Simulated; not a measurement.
# KS2Yb, r2SCAN: a self-consistent calculation at fixed positions

Program: an electronic-structure code (development build), plane waves with its own PAW datasets. The cell is a crystal's, with a point defect. It was generated, and needn't be a real material.

## Input

Lengths are in Å, energies in eV and positions fractional. Keys for the starting density, mixing and convergence are left out.

```yaml
crystal:
  lattice:
    - [4.030033, -0.062127, 0.000661]
    - [-2.06882, 3.356409, 0.025762]
    - [0.037082, -2.161601, 7.114656]
  atoms:
    - { symbol: K, position: [0.032242, 0.010017, 0.017306] }
    - { symbol: S, position: [0.466282, 0.959237, 0.494337] }
    - { symbol: Yb, position: [0.23997, 0.519897, 0.715411] }
    - { symbol: S, position: [0.82449, 0.563487, 0.308592] }
kpoints:
  mp_grid: { grid: [5, 6, 3], shift: [0.5, 0.0, 0.5] }
magnetization:
  spin_polarized: false
scf:
  occupations: { method: gaussian, width: 0.0101 }
  lower_state_search: "off"
hamiltonian:
  pseudopotentials: { kind: paw }
  xc: r2scan
basis:
  ecutwfc: 500
```

## Result

- Free energy: -17159.5301 eV per cell, -4289.8825 eV per atom (its zero depends on the PAW datasets)
- Energy extrapolated to zero smearing: -17159.5301 eV per cell
- Valence electrons: 45
- k-points at the start of the run: 46
- Spin: not polarised

Electrons near each atom are the smooth valence density's integral over a sphere (radii in Å: K 1.40, S 1.32, Yb 1.40). The spheres may overlap, only waves up to 11 Å⁻¹ are summed, and the values aren't ionic charges.

| Atom | Electrons |
|---|---|
| K 1 | 7.95 |
| S 2 | 5.34 |
| Yb 3 | 22.17 |
| S 4 | 5.21 |

Long-wave Fourier components of the smooth valence density, as its integral over the cell times exp(-iG·r), in electrons:

| h k l | d, Å | Re | Im |
|---|---|---|---|
| 0 0 1 | 7.131 | -4.14 | 15.5 |
| 0 0 2 | 3.566 | -10.1 | -6.55 |
| 1 -1 0 | 3.453 | -1.27 | 13.5 |
| 1 0 0 | 3.360 | 4.87 | -16.3 |
| 1 -1 1 | 3.314 | -10.4 | -7.08 |
| 0 1 -1 | 3.277 | 8.11 | 12.7 |
| 1 0 -1 | 3.231 | -11.7 | 3.19 |
| 0 1 0 | 3.188 | -11.5 | 3.53 |
| 1 -1 -1 | 2.936 | 26.1 | -0.06 |
| 1 0 1 | 2.879 | 24.3 | 1.64 |
| 0 1 -2 | 2.804 | 22.3 | -6.40 |
| 1 -1 2 | 2.697 | 12.6 | -12.6 |
| 1 0 -2 | 2.650 | 8.52 | 12.0 |
| 0 1 1 | 2.645 | 5.22 | -15.0 |

This state isn't known to be the ground state.
